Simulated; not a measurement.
# Ba2Ti2O6, PBE +U: a self-consistent calculation at fixed positions

Program: an electronic-structure code (development build), plane waves with its own PAW datasets. The cell matches entry 9016624 of the Crystallography Open Database, at 1.018 times its volume per atom.

## Input

Lengths are in Å, energies in eV and positions fractional. Keys for the starting density, mixing and convergence are left out.

```yaml
crystal:
  lattice:
    - [4.03943658, 4.0278886, 0.0]
    - [0.02305571, 4.03938628, 4.02787854]
    - [4.03943658, 0.01149768, 4.02787854]
  atoms:
    - { symbol: Ba, position: [0.0, 0.0, 0.0] }
    - { symbol: Ba, position: [0.5, 0.5, 0.5] }
    - { symbol: Ti, position: [0.24465, 0.24465, 0.24465] }
    - { symbol: Ti, position: [0.74465, 0.74465, 0.74465] }
    - { symbol: O, position: [0.0013, 0.51, 0.51] }
    - { symbol: O, position: [0.5013, 0.01, 0.01] }
    - { symbol: O, position: [0.01, 0.5013, 0.01] }
    - { symbol: O, position: [0.51, 0.0013, 0.51] }
    - { symbol: O, position: [0.01, 0.01, 0.5013] }
    - { symbol: O, position: [0.51, 0.51, 0.0013] }
kpoints:
  mp_grid: { grid: [4, 4, 4], shift: [0.5, 0.5, 0.5] }
magnetization:
  spin_polarized: true
scf:
  occupations: { method: methfessel_paxton, width: 0.1286 }
hamiltonian:
  pseudopotentials: { kind: paw }
  xc: pbe
  hubbard:
    projectors: all-electron-ortho-atomic
    sites: [{ species: Ti, l: d, u_eff: 6.03 }]
basis:
  ecutwfc: 420
```

## Result

- Free energy: -20308.8385 eV per cell, -2030.8839 eV per atom (its zero depends on the PAW datasets)
- Energy extrapolated to zero smearing: -20308.8385 eV per cell
- Valence electrons: 80
- k-points at the start of the run: 10
- Spin: collinear, with every site's spin moment under 0.01 μB

Electrons near each atom are the smooth valence density's integral over a sphere (radii in Å: Ba 1.40, Ti 1.40, O 0.95). The spheres may overlap, only waves up to 11 Å⁻¹ are summed, and the values aren't ionic charges.

| Atom | Electrons |
|---|---|
| Ba 1 | 7.45 |
| Ba 2 | 7.45 |
| Ti 3 | 11.66 |
| Ti 4 | 11.66 |
| O 5 | 5.74 |
| O 6 | 5.74 |
| O 7 | 5.74 |
| O 8 | 5.74 |
| O 9 | 5.74 |
| O 10 | 5.74 |

Long-wave Fourier components of the smooth valence density, as its integral over the cell times exp(-iG·r), in electrons:

| h k l | d, Å | Re | Im |
|---|---|---|---|
| 1 0 1 | 4.028 | -16.9 | -1.02 |
| 1 1 0 | 4.028 | -16.9 | -1.02 |
| 0 1 1 | 4.028 | -16.9 | -1.02 |
| 1 1 2 | 2.852 | 11.1 | 4.11 |
| 1 2 1 | 2.852 | 11.1 | 4.11 |
| 2 1 1 | 2.852 | 11.1 | 4.11 |
| 0 1 -1 | 2.844 | 10.9 | 0.00 |
| 1 0 -1 | 2.844 | 10.9 | 0.00 |
| 1 -1 0 | 2.844 | 10.9 | 0.00 |
| 2 2 2 | 2.332 | 13.9 | -8.26 |
| 0 0 2 | 2.323 | 14.3 | -2.76 |
| 0 2 0 | 2.323 | 14.3 | -2.76 |
| 2 0 0 | 2.323 | 14.3 | -2.76 |
| 2 0 2 | 2.014 | 29.6 | -2.05 |

This state isn't known to be the ground state.
